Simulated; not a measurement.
# Ti6Hg2, a composed functional: a self-consistent calculation at fixed positions

Program: an electronic-structure code (development build), plane waves with its own PAW datasets. The cell matches entry 1523041 of the Crystallography Open Database, at 1.001 times its volume per atom.

## Input

Lengths are in Å, energies in eV and positions fractional. Keys for the starting density, mixing and convergence are left out.

```yaml
crystal:
  lattice:
    - [5.188252, 0.0, 0.0]
    - [0.0, 5.188252, 0.0]
    - [0.0, 0.0, 5.188252]
  atoms:
    - { symbol: Ti, position: [0.25, 0.0, 0.5] }
    - { symbol: Ti, position: [0.5, 0.75, 0.0] }
    - { symbol: Ti, position: [0.75, 0.0, 0.5] }
    - { symbol: Ti, position: [0.5, 0.25, 0.0] }
    - { symbol: Ti, position: [0.0, 0.5, 0.75] }
    - { symbol: Ti, position: [0.0, 0.5, 0.25] }
    - { symbol: Hg, position: [0.0, 0.0, 0.0] }
    - { symbol: Hg, position: [0.5, 0.5, 0.5] }
kpoints:
  mp_grid: { grid: [4, 4, 4], shift: [0.5, 0.5, 0.5] }
magnetization:
  spin_polarized: false
scf:
  occupations: { method: fermi_dirac }
  lower_state_search: "off"
hamiltonian:
  pseudopotentials: { kind: paw }
  xc: { exchange: r2scan, correlation: pbe }
basis:
  ecutwfc: 500
```

## Result

- Free energy: -42677.8756 eV per cell, -5334.7345 eV per atom (its zero depends on the PAW datasets)
- Energy extrapolated to zero smearing: -42677.7798 eV per cell
- Valence electrons: 112
- k-points at the start of the run: 4
- Spin: not polarised

Electrons near each atom are the smooth valence density's integral over a sphere (radii in Å: Ti 1.40, Hg 1.40). The spheres may overlap, only waves up to 11 Å⁻¹ are summed, and the values aren't ionic charges.

| Atom | Electrons |
|---|---|
| Ti 1 | 10.86 |
| Ti 2 | 10.86 |
| Ti 3 | 10.86 |
| Ti 4 | 10.86 |
| Ti 5 | 10.86 |
| Ti 6 | 10.86 |
| Hg 7 | 18.96 |
| Hg 8 | 18.96 |

Long-wave Fourier components of the smooth valence density, as its integral over the cell times exp(-iG·r), in electrons:

| h k l | d, Å | Re | Im |
|---|---|---|---|
| 0 1 1 | 3.669 | 12.0 | 0.00 |
| 0 1 -1 | 3.669 | 12.0 | 0.00 |
| 1 0 1 | 3.669 | 12.0 | 0.00 |
| 1 0 -1 | 3.669 | 12.0 | 0.00 |
| 1 1 0 | 3.669 | 12.0 | 0.00 |
| 1 -1 0 | 3.669 | 12.0 | 0.00 |
| 0 0 2 | 2.594 | 34.9 | 0.00 |
| 0 2 0 | 2.594 | 34.9 | 0.00 |
| 2 0 0 | 2.594 | 34.9 | 0.00 |
| 0 1 2 | 2.320 | 22.6 | 0.00 |
| 0 1 -2 | 2.320 | 22.6 | 0.00 |
| 0 2 1 | 2.320 | -22.6 | 0.00 |
| 0 2 -1 | 2.320 | -22.6 | 0.00 |
| 1 0 2 | 2.320 | -22.6 | 0.00 |

This state isn't known to be the ground state.
